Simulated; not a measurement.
# Pb6Nd2, r2SCAN +U: a self-consistent calculation at fixed positions

Program: an electronic-structure code (development build), plane waves with its own PAW datasets. The cell is a known structure type with other elements put in, at an estimated volume. It was generated, and needn't be a real material.

## Input

Lengths are in Å, energies in eV and positions fractional. Keys for the starting density, mixing and convergence are left out.

```yaml
crystal:
  lattice:
    - [4.85115404, 4.85115404, 0.0]
    - [4.85115404, -4.85115404, 0.0]
    - [0.0, 0.0, 4.85115404]
  atoms:
    - { symbol: Pb, position: [0.25, 0.75, 0.5], spin: 0.0 }
    - { symbol: Pb, position: [0.75, 0.25, 0.5], spin: 0.0 }
    - { symbol: Pb, position: [0.25, 0.25, 0.5], spin: 0.0 }
    - { symbol: Pb, position: [0.75, 0.75, 0.5], spin: 0.0 }
    - { symbol: Pb, position: [0.0, 0.5, 0.0], spin: 0.0 }
    - { symbol: Pb, position: [0.5, 0.0, 0.0], spin: 0.0 }
    - { symbol: Nd, position: [0.0, 0.0, 0.0], spin: 3.0 }
    - { symbol: Nd, position: [0.5, 0.5, 0.0], spin: -3.0 }
kpoints:
  mp_grid: { grid: [3, 3, 4], shift: [0.0, 0.0, 0.0] }
magnetization:
  spin_polarized: true
scf:
  occupations: { method: fermi_dirac }
hamiltonian:
  pseudopotentials: { kind: paw }
  xc: r2scan
  hubbard:
    projectors: all-electron-ortho-atomic
    sites: [{ species: Nd, l: f, u_eff: 6.81 }]
basis:
  ecutwfc: 500
```

## Result

- Free energy: -86218.6876 eV per cell, -10777.3359 eV per atom (its zero depends on the PAW datasets)
- Energy extrapolated to zero smearing: -86218.6247 eV per cell
- Valence electrons: 112
- k-points at the start of the run: 19 (the crystal's symmetry wasn't imposed)
- Spin: collinear
- Total spin moment of the cell: about 0.0 μB

Electrons near each atom are the smooth valence density's integral over a sphere (radii in Å: Pb 1.40, Nd 1.40). The spheres may overlap, only waves up to 11 Å⁻¹ are summed, and the values aren't ionic charges. The spin moments are the program's own, from other spheres that don't overlap.

| Atom | Electrons | Spin moment, μB |
|---|---|---|
| Pb 1 | 12.09 | 0.00 |
| Pb 2 | 12.09 | 0.00 |
| Pb 3 | 12.09 | 0.00 |
| Pb 4 | 12.09 | 0.00 |
| Pb 5 | 12.08 | 0.00 |
| Pb 6 | 12.08 | 0.00 |
| Nd 7 | 11.42 | 3.12 |
| Nd 8 | 11.42 | -3.12 |

Long-wave Fourier components of the smooth valence density, as its integral over the cell times exp(-iG·r), in electrons:

| h k l | d, Å | Re | Im |
|---|---|---|---|
| 0 0 1 | 4.851 | -1.53 | 0.00 |
| 1 1 0 | 4.851 | -1.50 | 0.00 |
| 1 -1 0 | 4.851 | -1.50 | 0.00 |
| 0 2 0 | 3.430 | -2.22 | 0.00 |
| 1 1 1 | 3.430 | -2.17 | 0.00 |
| 1 1 -1 | 3.430 | -2.17 | 0.00 |
| 1 -1 1 | 3.430 | -2.17 | 0.00 |
| 1 -1 -1 | 3.430 | -2.17 | 0.00 |
| 2 0 0 | 3.430 | -2.21 | 0.00 |
| 0 2 1 | 2.801 | 53.3 | 0.00 |
| 0 2 -1 | 2.801 | 53.3 | 0.00 |
| 2 0 1 | 2.801 | 53.3 | 0.00 |
| 2 0 -1 | 2.801 | 53.3 | 0.00 |
| 0 0 2 | 2.426 | 43.8 | 0.00 |

A later search on this cell and these settings reached a lower state, so the state above isn't the ground state. An open f shell has many self-consistent states, and a run often ends in a higher one.
